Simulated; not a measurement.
# CoC2N2S2, r2SCANh: a self-consistent calculation at fixed positions

Program: an electronic-structure code (development build), plane waves with its own PAW datasets. The cell is strained, with displaced atoms. It was generated, and needn't be a real material.

## Input

Lengths are in Å, energies in eV and positions fractional. Keys for the starting density, mixing and convergence are left out.

```yaml
crystal:
  lattice:
    - [0.022811, 3.787597, -0.018125]
    - [5.400976, -1.861356, -0.048785]
    - [1.786453, 0.039179, -6.007647]
  atoms:
    - { symbol: Co, position: [0.007939, 0.006373, 0.00069] }
    - { symbol: C, position: [0.759105, 0.525889, 0.778104] }
    - { symbol: C, position: [0.240925, 0.46984, 0.217042] }
    - { symbol: "N", position: [0.859774, 0.720772, 0.826666] }
    - { symbol: "N", position: [0.130903, 0.269829, 0.169285] }
    - { symbol: S, position: [0.603366, 0.24075, 0.725085] }
    - { symbol: S, position: [0.376567, 0.768155, 0.262407] }
kpoints:
  mp_grid: { grid: [4, 2, 2], shift: [0, 0, 0] }
magnetization:
  spin_polarized: false
scf:
  occupations: { method: fermi_dirac }
hamiltonian:
  pseudopotentials: { kind: paw }
  xc: r2scanh
basis:
  ecutwfc: 500
```

## Result

The hybrid ran on the mesh above. Its free energy and density were then corrected to a 5×4×3 mesh, by adding the change that an r2SCAN run showed between the two meshes.

- Free energy: -8211.7284 eV per cell, -1173.1041 eV per atom (its zero depends on the PAW datasets)
- Valence electrons: 47
- k-points at the start of the run: 12
- Spin: not polarised

Electrons near each atom are the smooth valence density's integral over a sphere (radii in Å: Co 1.39, C 1.06, N 1.02, S 1.32). The spheres may overlap, only waves up to 11 Å⁻¹ are summed, and the values aren't ionic charges.

| Atom | Electrons |
|---|---|
| Co 1 | 16.29 |
| C 2 | 4.74 |
| C 3 | 4.57 |
| N 4 | 5.29 |
| N 5 | 5.25 |
| S 6 | 5.57 |
| S 7 | 5.49 |

Long-wave Fourier components of the smooth valence density, as its integral over the cell times exp(-iG·r), in electrons:

| h k l | d, Å | Re | Im |
|---|---|---|---|
| 0 0 1 | 5.988 | 19.9 | -0.01 |
| 0 1 0 | 5.171 | 8.17 | -0.74 |
| 0 1 1 | 4.652 | 12.7 | -0.97 |
| 1 0 0 | 3.566 | 13.8 | -0.81 |
| 1 -1 0 | 3.546 | 14.3 | -0.58 |
| 0 1 -1 | 3.443 | 12.8 | 0.06 |
| 1 0 1 | 3.225 | 2.68 | -1.23 |
| 1 -1 -1 | 3.183 | 2.42 | -0.10 |
| 0 1 2 | 3.004 | 9.70 | -0.81 |
| 0 0 2 | 2.994 | 0.00 | -0.70 |
| 1 -1 1 | 2.935 | 26.7 | 0.38 |
| 1 0 -1 | 2.925 | 26.4 | -0.43 |
| 0 2 1 | 2.679 | 14.0 | -1.02 |
| 0 2 0 | 2.586 | 5.34 | -0.95 |

This state isn't known to be the ground state.
